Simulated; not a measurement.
# Pb4O2F2Cl2, r2SCAN: a self-consistent calculation at fixed positions

Program: an electronic-structure code (development build), plane waves with its own PAW datasets. The cell matches entry 9012904 of the Crystallography Open Database, at 1.027 times its volume per atom.

## Input

Lengths are in Å, energies in eV and positions fractional. Keys for the starting density, mixing and convergence are left out.

```yaml
crystal:
  lattice:
    - [-5.78041132, 0.0, 0.0]
    - [0.0, -2.89020566, 6.33612503]
    - [0.0, 2.89020566, 6.33612503]
  atoms:
    - { symbol: Pb, position: [0.7771, 0.89635, 0.39635] }
    - { symbol: Pb, position: [0.2229, 0.39635, 0.89635] }
    - { symbol: Pb, position: [0.7771, 0.60365, 0.10365] }
    - { symbol: Pb, position: [0.2229, 0.10365, 0.60365] }
    - { symbol: O, position: [0.0, 0.25, 0.25] }
    - { symbol: O, position: [0.0, 0.75, 0.75] }
    - { symbol: F, position: [0.5, 0.25, 0.25] }
    - { symbol: F, position: [0.5, 0.75, 0.75] }
    - { symbol: Cl, position: [0.7742, 0.25, 0.75] }
    - { symbol: Cl, position: [0.2258, 0.75, 0.25] }
kpoints:
  mp_grid: { grid: [3, 4, 4], shift: [0.0, 0.0, 0.0] }
magnetization:
  spin_polarized: false
scf:
  occupations: { method: fermi_dirac, width: 0.0805 }
  lower_state_search: "off"
hamiltonian:
  pseudopotentials: { kind: paw }
  xc: r2scan
basis:
  ecutwfc: 500
```

## Result

- Free energy: -52613.8302 eV per cell, -5261.3830 eV per atom (its zero depends on the PAW datasets)
- Energy extrapolated to zero smearing: -52613.8302 eV per cell
- Valence electrons: 96
- k-points at the start of the run: 14
- Spin: not polarised

Electrons near each atom are the smooth valence density's integral over a sphere (radii in Å: Pb 1.40, O 0.95, F 0.96, Cl 1.28). The spheres may overlap, only waves up to 11 Å⁻¹ are summed, and the values aren't ionic charges.

| Atom | Electrons |
|---|---|
| Pb 1 | 11.82 |
| Pb 2 | 11.82 |
| Pb 3 | 11.82 |
| Pb 4 | 11.82 |
| O 5 | 5.66 |
| O 6 | 5.66 |
| F 7 | 6.71 |
| F 8 | 6.71 |
| Cl 9 | 6.19 |
| Cl 10 | 6.19 |

Long-wave Fourier components of the smooth valence density, as its integral over the cell times exp(-iG·r), in electrons:

| h k l | d, Å | Re | Im |
|---|---|---|---|
| 0 1 1 | 6.336 | -24.9 | 0.00 |
| 1 0 0 | 5.780 | 7.50 | 0.00 |
| 1 1 1 | 4.270 | 1.63 | 0.00 |
| 1 -1 -1 | 4.270 | 1.63 | 0.00 |
| 1 0 1 | 3.890 | 12.9 | 0.00 |
| 1 0 -1 | 3.890 | -12.9 | 0.00 |
| 1 1 0 | 3.890 | -12.9 | 0.00 |
| 1 -1 0 | 3.890 | 12.9 | 0.00 |
| 0 2 2 | 3.168 | 1.20 | 0.00 |
| 1 1 2 | 2.937 | -33.4 | 0.00 |
| 1 2 1 | 2.937 | 33.4 | 0.00 |
| 1 -2 -1 | 2.937 | -33.4 | 0.00 |
| 1 -1 -2 | 2.937 | 33.4 | 0.00 |
| 0 1 -1 | 2.890 | -15.8 | 0.00 |

This state isn't known to be the ground state.
